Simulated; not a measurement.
# Au2Yb2Sb2, a composed functional: a self-consistent calculation at fixed positions

Program: an electronic-structure code (development build), plane waves with its own PAW datasets. The cell matches entry 1510288 of the Crystallography Open Database, at 0.975 times its volume per atom.

## Input

Lengths are in Å, energies in eV and positions fractional. Keys for the starting density, mixing and convergence are left out.

```yaml
crystal:
  lattice:
    - [4.598171, 0.0, 0.0]
    - [-2.299086, 3.982137, 0.0]
    - [0.0, 0.0, 7.66352]
  atoms:
    - { symbol: Au, position: [0.3333, 0.6667, 0.0462] }
    - { symbol: Au, position: [0.6666, 0.3333, 0.5462] }
    - { symbol: Yb, position: [0.0, 0.0, 0.25] }
    - { symbol: Yb, position: [0.0, 0.0, 0.75] }
    - { symbol: Sb, position: [0.3333, 0.6667, 0.4733] }
    - { symbol: Sb, position: [0.6666, 0.3333, 0.9733] }
kpoints:
  mp_grid: { grid: [5, 5, 3], shift: [0.0, 0.0, 0.0] }
magnetization:
  spin_polarized: false
scf:
  occupations: { method: fermi_dirac }
  lower_state_search: standard
hamiltonian:
  pseudopotentials: { kind: paw }
  xc: { exchange: r2scan, correlation: pbesol }
basis:
  ecutwfc: 500
```

## Result

- Free energy: -67011.6759 eV per cell, -11168.6127 eV per atom (its zero depends on the PAW datasets)
- Energy extrapolated to zero smearing: -67011.6238 eV per cell
- Valence electrons: 116
- k-points at the start of the run: 24
- Spin: not polarised

Electrons near each atom are the smooth valence density's integral over a sphere (radii in Å: Au 1.40, Yb 1.40, Sb 1.40). The spheres may overlap, only waves up to 11 Å⁻¹ are summed, and the values aren't ionic charges.

| Atom | Electrons |
|---|---|
| Au 1 | 18.01 |
| Au 2 | 18.01 |
| Yb 3 | 22.07 |
| Yb 4 | 22.07 |
| Sb 5 | 13.32 |
| Sb 6 | 13.32 |

Long-wave Fourier components of the smooth valence density, as its integral over the cell times exp(-iG·r), in electrons:

| h k l | d, Å | Re | Im |
|---|---|---|---|
| 0 1 0 | 3.982 | 12.6 | 0.00 |
| 1 0 0 | 3.982 | 12.5 | -0.01 |
| 1 -1 0 | 3.982 | 12.5 | -0.01 |
| 0 0 2 | 3.832 | 6.19 | -8.39 |
| 0 1 1 | 3.534 | 9.57 | 4.90 |
| 0 1 -1 | 3.534 | -9.57 | 4.90 |
| 1 0 1 | 3.534 | -9.57 | -4.90 |
| 1 0 -1 | 3.534 | 9.57 | -4.90 |
| 1 -1 1 | 3.534 | 9.57 | 4.90 |
| 1 -1 -1 | 3.534 | -9.57 | 4.90 |
| 0 1 2 | 2.761 | -48.1 | 3.18 |
| 0 1 -2 | 2.761 | -48.1 | -3.18 |
| 1 0 2 | 2.761 | -48.2 | 3.18 |
| 1 0 -2 | 2.761 | -48.2 | -3.19 |

This state isn't known to be the ground state.
